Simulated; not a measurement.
# Co2NaVCl6, a composed functional: a self-consistent calculation at fixed positions

Program: an electronic-structure code (development build), plane waves with its own PAW datasets. The cell is a known structure type with other elements put in, at an estimated volume. It was generated, and needn't be a real material.

## Input

Lengths are in Å, energies in eV and positions fractional. Keys for the starting density, mixing and convergence are left out.

```yaml
crystal:
  lattice:
    - [0.0, 4.798929, 4.798929]
    - [4.798929, 0.0, 4.798929]
    - [4.798929, 4.798929, 0.0]
  atoms:
    - { symbol: Co, position: [0.25, 0.25, 0.25] }
    - { symbol: Co, position: [0.75, 0.75, 0.75] }
    - { symbol: Na, position: [0.5, 0.5, 0.5] }
    - { symbol: V, position: [0.0, 0.0, 0.0] }
    - { symbol: Cl, position: [0.23135, 0.76865, 0.76865] }
    - { symbol: Cl, position: [0.76865, 0.23135, 0.76865] }
    - { symbol: Cl, position: [0.76865, 0.23135, 0.23135] }
    - { symbol: Cl, position: [0.23135, 0.76865, 0.23135] }
    - { symbol: Cl, position: [0.76865, 0.76865, 0.23135] }
    - { symbol: Cl, position: [0.23135, 0.23135, 0.76865] }
kpoints:
  mp_grid: { grid: [2, 2, 2], shift: [0, 0, 0] }
magnetization:
  spin_polarized: false
scf:
  occupations: { method: fermi_dirac }
hamiltonian:
  pseudopotentials: { kind: paw }
  xc:
    exchange: pbe
    correlation: pbe
    exx: { coeff: 0.251, omega: 0.109 }
basis:
  ecutwfc: 420
```

## Result

The hybrid ran on the mesh above. Its free energy and density were then corrected to a 3×3×3 mesh, by adding the change that a PBE run showed between the two meshes.

- Free energy: -21123.5395 eV per cell, -2112.3540 eV per atom (its zero depends on the PAW datasets)
- Valence electrons: 98
- k-points at the start of the run: 3
- Spin: not polarised

Electrons near each atom are the smooth valence density's integral over a sphere (radii in Å: Co 1.39, Na 1.40, V 1.40, Cl 1.28). The spheres may overlap, only waves up to 11 Å⁻¹ are summed, and the values aren't ionic charges.

| Atom | Electrons |
|---|---|
| Co 1 | 15.73 |
| Co 2 | 15.73 |
| Na 3 | 8.45 |
| V 4 | 12.86 |
| Cl 5 | 6.31 |
| Cl 6 | 6.31 |
| Cl 7 | 6.31 |
| Cl 8 | 6.31 |
| Cl 9 | 6.31 |
| Cl 10 | 6.31 |

Long-wave Fourier components of the smooth valence density, as its integral over the cell times exp(-iG·r), in electrons:

| h k l | d, Å | Re | Im |
|---|---|---|---|
| 0 0 1 | 5.541 | 7.11 | 0.00 |
| 0 1 0 | 5.541 | 7.11 | 0.00 |
| 1 0 0 | 5.541 | 7.11 | 0.00 |
| 1 1 1 | 5.541 | 7.11 | 0.00 |
| 0 1 1 | 4.799 | -0.36 | 0.00 |
| 1 0 1 | 4.799 | -0.36 | 0.00 |
| 1 1 0 | 4.799 | -0.36 | 0.00 |
| 0 1 -1 | 3.393 | 34.6 | 0.00 |
| 1 0 -1 | 3.393 | 34.6 | 0.00 |
| 1 1 2 | 3.393 | 34.6 | 0.00 |
| 1 -1 0 | 3.393 | 34.6 | 0.00 |
| 1 2 1 | 3.393 | 34.6 | 0.00 |
| 2 1 1 | 3.393 | 34.6 | 0.00 |
| 0 1 2 | 2.894 | 0.72 | 0.00 |

This state isn't known to be the ground state.
